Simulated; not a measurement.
# Sn2Lu2Ag2, r2SCAN: a self-consistent calculation at fixed positions

Program: an electronic-structure code (development build), plane waves with its own PAW datasets. The cell is strained, with displaced atoms. It was generated, and needn't be a real material.

## Input

Lengths are in Å, energies in eV and positions fractional. Keys for the starting density, mixing and convergence are left out.

```yaml
crystal:
  lattice:
    - [4.592718, 0.010721, 0.067617]
    - [-2.287074, 4.016346, -0.103333]
    - [0.105503, -0.125262, 7.194524]
  atoms:
    - { symbol: Sn, position: [0.290876, 0.605299, 0.302238] }
    - { symbol: Sn, position: [0.729865, 0.378178, 0.793321] }
    - { symbol: Lu, position: [0.959301, 0.017457, 0.00496] }
    - { symbol: Lu, position: [0.07055, 0.088355, 0.500181] }
    - { symbol: Ag, position: [0.281752, 0.661055, 0.672872] }
    - { symbol: Ag, position: [0.672084, 0.366334, 0.189345] }
kpoints:
  mp_grid: { grid: [5, 5, 3], shift: [0.0, 0.5, 0.0] }
magnetization:
  spin_polarized: false
scf:
  occupations: { method: cold, width: 0.084 }
  lower_state_search: "off"
hamiltonian:
  pseudopotentials: { kind: paw }
  xc: r2scan
basis:
  ecutwfc: 500
```

## Result

- Free energy: -56773.2833 eV per cell, -9462.2139 eV per atom (its zero depends on the PAW datasets)
- Energy extrapolated to zero smearing: -56773.2830 eV per cell
- Valence electrons: 116
- k-points at the start of the run: 38
- Spin: not polarised

Electrons near each atom are the smooth valence density's integral over a sphere (radii in Å: Sn 1.40, Lu 1.40, Ag 1.40). The spheres may overlap, only waves up to 11 Å⁻¹ are summed, and the values aren't ionic charges.

| Atom | Electrons |
|---|---|
| Sn 1 | 12.63 |
| Sn 2 | 12.58 |
| Lu 3 | 22.84 |
| Lu 4 | 22.99 |
| Ag 5 | 18.45 |
| Ag 6 | 18.33 |

Long-wave Fourier components of the smooth valence density, as the integral over the cell of the density times exp(-iG·r), in electrons:

| h k l | d, Å | Re | Im |
|---|---|---|---|
| 0 0 1 | 7.189 | -2.34 | -1.25 |
| 0 1 0 | 4.020 | 3.16 | -11.9 |
| 1 0 0 | 3.996 | 23.1 | -4.69 |
| 1 -1 0 | 3.978 | 12.0 | 6.67 |
| 0 0 2 | 3.595 | 3.78 | -12.0 |
| 0 1 -1 | 3.562 | 11.9 | -7.26 |
| 1 -1 1 | 3.545 | -3.76 | -16.6 |
| 1 0 1 | 3.505 | 6.78 | 33.3 |
| 1 0 -1 | 3.481 | -5.88 | 24.8 |
| 0 1 1 | 3.458 | -5.34 | -3.10 |
| 1 -1 -1 | 3.419 | 6.65 | -2.62 |
| 0 1 -2 | 2.727 | 46.2 | -11.8 |
| 1 -1 2 | 2.725 | 43.2 | 15.3 |
| 1 0 2 | 2.684 | 35.9 | -1.42 |

This state isn't known to be the ground state.
